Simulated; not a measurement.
# ScSn2, PBE: a self-consistent calculation at fixed positions

Program: an electronic-structure code (development build), plane waves with its own PAW datasets. The cell is a known structure type with other elements put in, then strained and with its atoms displaced. It was generated, and needn't be a real material.

## Input

Lengths are in Å, energies in eV and positions fractional. Keys for the starting density, mixing and convergence are left out.

```yaml
crystal:
  lattice:
    - [2.125725, 3.580158, 0.002109]
    - [-2.091462, 3.560376, -0.038303]
    - [0.04273, -0.022096, 4.379357]
  atoms:
    - { symbol: Sc, position: [0.011668, 0.994567, 0.999334] }
    - { symbol: Sn, position: [0.32005, 0.326, 0.496214] }
    - { symbol: Sn, position: [0.650599, 0.659589, 0.502387] }
kpoints:
  mp_grid: { grid: [5, 5, 4], shift: [0.0, 0.5, 0.0] }
magnetization:
  spin_polarized: false
scf:
  occupations: { method: fermi_dirac }
  lower_state_search: "off"
hamiltonian:
  pseudopotentials: { kind: paw }
  xc: pbe
basis:
  ecutwfc: 420
```

## Result

- Free energy: -14181.3873 eV per cell, -4727.1291 eV per atom (its zero depends on the PAW datasets)
- Energy extrapolated to zero smearing: -14181.3538 eV per cell
- Valence electrons: 39
- k-points at the start of the run: 51
- Spin: not polarised

Electrons near each atom are the smooth valence density's integral over a sphere (radii in Å: Sc 1.40, Sn 1.40). The spheres may overlap, only waves up to 11 Å⁻¹ are summed, and the values aren't ionic charges.

| Atom | Electrons |
|---|---|
| Sc 1 | 9.47 |
| Sn 2 | 12.90 |
| Sn 3 | 12.90 |

Long-wave Fourier components of the smooth valence density, as the integral over the cell of the density times exp(-iG·r), in electrons:

| h k l | d, Å | Re | Im |
|---|---|---|---|
| 0 0 1 | 4.379 | -12.9 | -0.06 |
| 1 0 0 | 3.646 | -2.29 | -1.44 |
| 0 1 0 | 3.615 | -2.16 | -0.18 |
| 1 1 0 | 3.570 | -1.95 | -1.57 |
| 0 1 -1 | 2.818 | 13.9 | 0.50 |
| 1 0 1 | 2.818 | 13.5 | 0.31 |
| 1 0 -1 | 2.786 | 13.8 | 0.23 |
| 1 1 -1 | 2.781 | 13.0 | 0.70 |
| 0 1 1 | 2.759 | 13.1 | 0.58 |
| 1 1 1 | 2.753 | 13.4 | 0.87 |
| 0 0 2 | 2.189 | 16.3 | 0.14 |
| 1 -1 0 | 2.108 | 15.6 | 0.05 |
| 2 1 0 | 2.081 | 15.0 | 2.00 |
| 1 2 0 | 2.064 | 14.9 | 1.94 |

This state isn't known to be the ground state.
